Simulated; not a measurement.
# TiY2N2, PBE +U with spin-orbit coupling: a self-consistent calculation at fixed positions

Program: an electronic-structure code (development build), plane waves with its own PAW datasets. The cell is a known structure type with other elements put in, then strained and with its atoms displaced. It was generated, and needn't be a real material.

## Input

Lengths are in Å, energies in eV and positions fractional. Keys for the starting density, mixing and convergence are left out.

```yaml
crystal:
  lattice:
    - [-0.039765, 3.732816, -0.075139]
    - [3.587631, -0.039765, -0.158302]
    - [2.053524, 1.979236, -6.867474]
  atoms:
    - { symbol: Ti, position: [0.997893, 0.03063, 0.9989], spin: 1, spin_axis: [-0.01065, 0.99974, -0.02012] }
    - { symbol: "Y", position: [0.325696, 0.367101, 0.336141] }
    - { symbol: "Y", position: [0.664511, 0.641497, 0.664474] }
    - { symbol: "N", position: [0.067995, 0.120531, 0.733023] }
    - { symbol: "N", position: [0.876, 0.89336, 0.289548] }
kpoints:
  mp_grid: { grid: [5, 5, 3], shift: [0.5, 0.5, 0.0] }
magnetization:
  noncollinear: true
  spin_orbit: true
scf:
  occupations: { method: gaussian, width: 0.0641 }
hamiltonian:
  pseudopotentials: { kind: paw_fr }
  xc: pbe
  hubbard:
    projectors: all-electron-ortho-atomic
    sites: [{ species: Ti, l: d, u_eff: 3.51 }]
basis:
  ecutwfc: 420
```

## Result

- Free energy: -10969.0289 eV per cell, -2193.8058 eV per atom (its zero depends on the PAW datasets)
- Energy extrapolated to zero smearing: -10969.0264 eV per cell
- Valence electrons: 44
- k-points at the start of the run: 75
- Spin: spinor wavefunctions
- Total spin moment of the cell: about (0.0, 1.3, 0.2) μB

Electrons near each atom are the smooth valence density's integral over a sphere (radii in Å: Ti 1.40, Y 1.40, N 1.02). The spheres may overlap, only waves up to 11 Å⁻¹ are summed, and the values aren't ionic charges. The spin moments are the program's own, under a smooth weight round each atom that overlaps its neighbours', so an atom can show some of a neighbour's spin and they needn't add up to the total.

| Atom | Electrons | Spin moment (x, y, z), μB |
|---|---|---|
| Ti 1 | 11.29 | -0.02, 0.75, 0.09 |
| Y 2 | 8.89 | 0.00, 0.05, 0.01 |
| Y 3 | 8.92 | 0.00, 0.04, 0.01 |
| N 4 | 4.86 | 0.00, 0.02, 0.00 |
| N 5 | 4.80 | 0.00, 0.01, 0.00 |

Eigenvalues of the Hubbard occupation matrices (spin and orbital together):

- Ti 1 3d: 0.01 0.05 0.06 0.14 0.14 0.17 0.17 0.41 0.45 0.92

Long-wave Fourier components of the smooth valence density, as its integral over the cell times exp(-iG·r), in electrons:

| h k l | d, Å | Re | Im |
|---|---|---|---|
| 0 0 1 | 6.728 | -0.47 | 0.20 |
| 1 0 1 | 3.633 | 5.09 | 0.32 |
| 1 0 0 | 3.557 | 8.46 | 1.07 |
| 0 1 1 | 3.534 | 8.03 | -1.86 |
| 0 1 0 | 3.386 | 5.73 | -1.54 |
| 0 0 2 | 3.364 | -4.74 | 1.17 |
| 1 0 2 | 2.928 | 10.7 | 0.24 |
| 0 1 2 | 2.922 | 10.7 | -0.37 |
| 1 0 -1 | 2.811 | 12.1 | -0.79 |
| 0 1 -1 | 2.686 | 10.6 | -1.67 |
| 1 -1 0 | 2.614 | 20.9 | 3.16 |
| 1 1 1 | 2.551 | 20.0 | -0.72 |
| 1 -1 -1 | 2.465 | 0.15 | 0.75 |
| 1 1 2 | 2.459 | -2.58 | -0.95 |

This state isn't known to be the ground state.
